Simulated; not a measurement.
# Ni3Sn2V2, r2SCAN: a self-consistent calculation at fixed positions

Program: an electronic-structure code (development build), plane waves with its own PAW datasets. The cell is a crystal's, with a point defect. It was generated, and needn't be a real material.

## Input

Lengths are in Å, energies in eV and positions fractional. Keys for the starting density, mixing and convergence are left out.

```yaml
crystal:
  lattice:
    - [-6.05151, 3.056551, 3.04296]
    - [3.022615, -0.023874, 3.060554]
    - [3.011199, 3.039897, -0.012458]
  atoms:
    - { symbol: Ni, position: [0.116848, 0.375683, 0.375722] }
    - { symbol: Ni, position: [0.637923, 0.892182, 0.875104] }
    - { symbol: Ni, position: [0.380297, 0.114973, 0.116387] }
    - { symbol: Sn, position: [0.002878, 0.996504, 0.997132] }
    - { symbol: Sn, position: [0.49639, 0.498278, 0.49437] }
    - { symbol: V, position: [0.252075, 0.741489, 0.759763] }
    - { symbol: V, position: [0.738615, 0.257074, 0.24294] }
kpoints:
  mp_grid: { grid: [3, 5, 5], shift: [0.5, 0.0, 0.0] }
magnetization:
  spin_polarized: false
scf:
  occupations: { method: fermi_dirac }
  lower_state_search: "off"
hamiltonian:
  pseudopotentials: { kind: paw }
  xc: r2scan
basis:
  ecutwfc: 500
```

## Result

- Free energy: -35447.3224 eV per cell, -5063.9032 eV per atom (its zero depends on the PAW datasets)
- Energy extrapolated to zero smearing: -35447.1931 eV per cell
- Valence electrons: 108
- k-points at the start of the run: 38
- Spin: not polarised

Electrons near each atom are the smooth valence density's integral over a sphere (radii in Å: Ni 1.38, Sn 1.40, V 1.40). The spheres may overlap, only waves up to 11 Å⁻¹ are summed, and the values aren't ionic charges.

| Atom | Electrons |
|---|---|
| Ni 1 | 17.80 |
| Ni 2 | 17.80 |
| Ni 3 | 17.85 |
| Sn 4 | 12.45 |
| Sn 5 | 12.53 |
| V 6 | 12.04 |
| V 7 | 11.97 |

Long-wave Fourier components of the smooth valence density, as its integral over the cell times exp(-iG·r), in electrons:

| h k l | d, Å | Re | Im |
|---|---|---|---|
| 1 0 0 | 7.021 | -11.8 | -10.6 |
| 0 1 0 | 3.696 | 11.3 | -10.9 |
| 0 0 1 | 3.678 | 12.0 | -10.0 |
| 1 -1 -1 | 3.642 | 9.85 | -12.5 |
| 1 -1 0 | 3.534 | -2.44 | 13.9 |
| 1 0 -1 | 3.516 | -0.82 | 13.4 |
| 2 0 0 | 3.511 | 0.28 | -15.4 |
| 0 1 1 | 3.497 | 3.49 | 15.5 |
| 1 1 0 | 3.059 | -7.77 | 2.44 |
| 1 0 1 | 3.050 | -8.08 | 1.03 |
| 2 -1 -1 | 3.021 | -7.90 | 2.16 |
| 2 -1 0 | 2.800 | -7.44 | 11.4 |
| 2 0 -1 | 2.790 | -10.0 | 12.5 |
| 1 1 1 | 2.787 | -11.2 | 10.5 |

This state isn't known to be the ground state.
